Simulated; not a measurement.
# CrF6Mg, PBE +U: a self-consistent calculation at fixed positions

Program: an electronic-structure code (development build), plane waves with its own PAW datasets. The cell is strained, with displaced atoms. It was generated, and needn't be a real material.

## Input

Lengths are in Å, energies in eV and positions fractional. Keys for the starting density, mixing and convergence are left out.

```yaml
crystal:
  lattice:
    - [5.135763, -0.070496, 0.002555]
    - [-2.628933, 4.408683, -0.001604]
    - [0.0429, -2.915944, 4.372253]
  atoms:
    - { symbol: Cr, position: [0.988642, 0.002598, 0.992339] }
    - { symbol: F, position: [0.224502, 0.878372, 0.749829] }
    - { symbol: F, position: [0.858324, 0.095855, 0.766572] }
    - { symbol: F, position: [0.652055, 0.519002, 0.762793] }
    - { symbol: F, position: [0.744196, 0.103491, 0.260814] }
    - { symbol: F, position: [0.125925, 0.916971, 0.258282] }
    - { symbol: F, position: [0.356706, 0.493001, 0.236322] }
    - { symbol: Mg, position: [0.505058, 0.020392, 0.505577] }
kpoints:
  mp_grid: { grid: [4, 5, 4], shift: [0.0, 0.0, 0.5] }
magnetization:
  spin_polarized: true
scf:
  occupations: { method: fermi_dirac }
hamiltonian:
  pseudopotentials: { kind: paw }
  xc: pbe
  hubbard:
    projectors: all-electron-ortho-atomic
    sites: [{ species: Cr, l: d, u_eff: 6.58 }]
basis:
  ecutwfc: 420
```

## Result

- Free energy: -10152.7221 eV per cell, -1269.0903 eV per atom (its zero depends on the PAW datasets)
- Energy extrapolated to zero smearing: -10152.7220 eV per cell
- Valence electrons: 66
- k-points at the start of the run: 40
- Spin: collinear
- Total spin moment of the cell: about 2.0 μB

Electrons near each atom are the smooth valence density's integral over a sphere (radii in Å: Cr 1.40, F 0.96, Mg 1.40). The spheres may overlap, only waves up to 11 Å⁻¹ are summed, and the values aren't ionic charges. The spin moments are the program's own, from other spheres that don't overlap.

| Atom | Electrons | Spin moment, μB |
|---|---|---|
| Cr 1 | 14.84 | 1.66 |
| F 2 | 6.75 | -0.01 |
| F 3 | 6.78 | -0.03 |
| F 4 | 6.77 | -0.03 |
| F 5 | 6.77 | -0.01 |
| F 6 | 6.73 | -0.04 |
| F 7 | 6.73 | -0.04 |
| Mg 8 | 10.12 | 0.00 |

Eigenvalues of the Hubbard occupation matrices (spin up; spin down):

- Cr 1 3d: 0.29 0.33 0.37 0.97 0.97; 0.10 0.11 0.15 0.25 0.28

Long-wave Fourier components of the smooth valence density, as its integral over the cell times exp(-iG·r), in electrons:

| h k l | d, Å | Re | Im |
|---|---|---|---|
| 0 0 1 | 4.372 | 3.75 | 0.70 |
| 1 -1 0 | 4.240 | 5.57 | 0.10 |
| 1 0 0 | 4.151 | 4.25 | 1.67 |
| 0 1 -1 | 4.148 | 4.12 | 0.57 |
| 1 -1 1 | 3.702 | 25.3 | 1.91 |
| 1 0 -1 | 3.638 | 23.5 | -0.44 |
| 0 1 0 | 3.638 | 24.8 | -0.56 |
| 1 -1 -1 | 2.645 | 9.90 | 2.21 |
| 1 0 1 | 2.625 | 9.00 | 1.62 |
| 0 1 -2 | 2.623 | 8.07 | -3.83 |
| 2 -1 0 | 2.567 | 2.23 | -0.37 |
| 1 -2 1 | 2.566 | 0.29 | 1.53 |
| 1 1 -1 | 2.505 | 2.39 | -1.34 |
| 1 -1 2 | 2.265 | -0.84 | 1.13 |

This state isn't known to be the ground state.
